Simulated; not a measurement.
# N8Pt3Ca2, a composed functional: a self-consistent calculation at fixed positions

Program: an electronic-structure code (development build), plane waves with its own PAW datasets. The cell is a known structure type with other elements put in, then strained and with its atoms displaced. It was generated, and needn't be a real material.

## Input

Lengths are in Å, energies in eV and positions fractional. Keys for the starting density, mixing and convergence are left out.

```yaml
crystal:
  lattice:
    - [3.229061, 5.623801, 0.012093]
    - [-3.187509, 5.599811, 0.022404]
    - [-0.022395, -3.724698, 5.290999]
  atoms:
    - { symbol: "N", position: [0.871122, 0.415192, 0.210279] }
    - { symbol: "N", position: [0.878697, 0.881184, 0.184778] }
    - { symbol: "N", position: [0.454752, 0.885403, 0.212796] }
    - { symbol: "N", position: [0.152776, 0.569749, 0.824056] }
    - { symbol: "N", position: [0.575697, 0.098432, 0.77725] }
    - { symbol: "N", position: [0.111603, 0.120025, 0.784348] }
    - { symbol: "N", position: [0.381511, 0.397191, 0.197079] }
    - { symbol: "N", position: [0.589825, 0.634782, 0.82025] }
    - { symbol: Pt, position: [0.508678, 0.49784, 0.994723] }
    - { symbol: Pt, position: [0.98167, 0.525337, 0.999941] }
    - { symbol: Pt, position: [0.511549, 0.993905, 0.00761] }
    - { symbol: Ca, position: [0.145274, 0.161495, 0.467312] }
    - { symbol: Ca, position: [0.843437, 0.862946, 0.575151] }
kpoints:
  mp_grid: { grid: [4, 4, 4], shift: [0.0, 0.0, 0.0] }
magnetization:
  spin_polarized: false
scf:
  occupations: { method: fermi_dirac }
  lower_state_search: "off"
hamiltonian:
  pseudopotentials: { kind: paw }
  xc: { exchange: b88, correlation: pbe }
basis:
  ecutwfc: 420
```

## Result

- Free energy: -44401.1287 eV per cell, -3415.4714 eV per atom (its zero depends on the PAW datasets)
- Energy extrapolated to zero smearing: -44400.9333 eV per cell
- Valence electrons: 114
- k-points at the start of the run: 36
- Spin: not polarised

Electrons near each atom are the smooth valence density's integral over a sphere (radii in Å: N 1.02, Pt 1.40, Ca 1.40). The spheres may overlap, only waves up to 11 Å⁻¹ are summed, and the values aren't ionic charges.

| Atom | Electrons |
|---|---|
| N 1 | 4.66 |
| N 2 | 4.85 |
| N 3 | 4.71 |
| N 4 | 4.78 |
| N 5 | 4.69 |
| N 6 | 4.64 |
| N 7 | 4.55 |
| N 8 | 4.81 |
| Pt 9 | 17.41 |
| Pt 10 | 17.28 |
| Pt 11 | 17.50 |
| Ca 12 | 8.61 |
| Ca 13 | 8.63 |

Long-wave Fourier components of the smooth valence density, as its integral over the cell times exp(-iG·r), in electrons:

| h k l | d, Å | Re | Im |
|---|---|---|---|
| 0 0 1 | 5.302 | 40.8 | 1.64 |
| 1 1 -1 | 5.282 | -6.82 | 0.58 |
| 1 0 0 | 5.273 | -8.68 | 3.81 |
| 0 1 0 | 5.252 | -6.15 | 2.51 |
| 1 1 0 | 4.599 | -22.4 | 0.92 |
| 1 0 -1 | 4.572 | -22.1 | 2.73 |
| 0 1 -1 | 4.540 | -21.5 | 3.67 |
| 2 1 -1 | 3.242 | 0.94 | 3.95 |
| 0 1 1 | 3.242 | -20.8 | 5.62 |
| 1 0 1 | 3.240 | -18.4 | 3.49 |
| 1 1 -2 | 3.235 | -20.2 | -2.97 |
| 1 2 -1 | 3.221 | 0.88 | -2.98 |
| 1 -1 0 | 3.208 | 1.76 | 2.15 |
| 1 1 1 | 2.775 | -10.0 | 2.47 |

This state isn't known to be the ground state.
